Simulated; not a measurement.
# Tb2Zn2Nb2, r2SCAN: a self-consistent calculation at fixed positions

Program: an electronic-structure code (development build), plane waves with its own PAW datasets. The cell is a known structure type with other elements put in, at an estimated volume. It was generated, and needn't be a real material.

## Input

Lengths are in Å, energies in eV and positions fractional. Keys for the starting density, mixing and convergence are left out.

```yaml
crystal:
  lattice:
    - [2.234538, 3.870331, 0.0]
    - [-2.234538, 3.870331, 0.0]
    - [0.0, 0.0, 7.186665]
  atoms:
    - { symbol: Tb, position: [0.0, 0.0, 0.25] }
    - { symbol: Tb, position: [0.0, 0.0, 0.75] }
    - { symbol: Zn, position: [0.3333, 0.3334, 0.0619] }
    - { symbol: Zn, position: [0.6666, 0.6667, 0.5619] }
    - { symbol: Nb, position: [0.3333, 0.3334, 0.4778] }
    - { symbol: Nb, position: [0.6666, 0.6667, 0.9778] }
kpoints:
  mp_grid: { grid: [5, 5, 3], shift: [0.0, 0.0, 0.5] }
magnetization:
  spin_polarized: false
scf:
  occupations: { method: fermi_dirac }
  lower_state_search: standard
hamiltonian:
  pseudopotentials: { kind: paw }
  xc: r2scan
basis:
  ecutwfc: 500
```

## Result

- Free energy: -35679.0928 eV per cell, -5946.5155 eV per atom (its zero depends on the PAW datasets)
- Energy extrapolated to zero smearing: -35678.9369 eV per cell
- Valence electrons: 88
- k-points at the start of the run: 24
- Spin: not polarised

Electrons near each atom are the smooth valence density's integral over a sphere (radii in Å: Tb 1.40, Zn 1.40, Nb 1.40). The spheres may overlap, only waves up to 11 Å⁻¹ are summed, and the values aren't ionic charges.

| Atom | Electrons |
|---|---|
| Tb 1 | 16.90 |
| Tb 2 | 16.90 |
| Zn 3 | 11.64 |
| Zn 4 | 11.64 |
| Nb 5 | 11.34 |
| Nb 6 | 11.34 |

Long-wave Fourier components of the smooth valence density, as its integral over the cell times exp(-iG·r), in electrons:

| h k l | d, Å | Re | Im |
|---|---|---|---|
| 0 1 0 | 3.870 | 9.25 | 0.01 |
| 1 0 0 | 3.870 | 9.25 | -0.01 |
| 1 1 0 | 3.870 | 9.26 | 0.00 |
| 0 0 2 | 3.593 | 2.57 | -8.66 |
| 0 1 1 | 3.408 | -7.77 | -1.36 |
| 0 1 -1 | 3.408 | 7.77 | -1.37 |
| 1 0 1 | 3.408 | -7.77 | -1.37 |
| 1 0 -1 | 3.408 | 7.77 | -1.36 |
| 1 1 1 | 3.408 | 7.77 | 1.36 |
| 1 1 -1 | 3.408 | -7.77 | 1.36 |
| 0 1 2 | 2.633 | -31.8 | 3.87 |
| 0 1 -2 | 2.633 | -31.8 | -3.86 |
| 1 0 2 | 2.633 | -31.8 | 3.86 |
| 1 0 -2 | 2.633 | -31.8 | -3.87 |

This state isn't known to be the ground state.
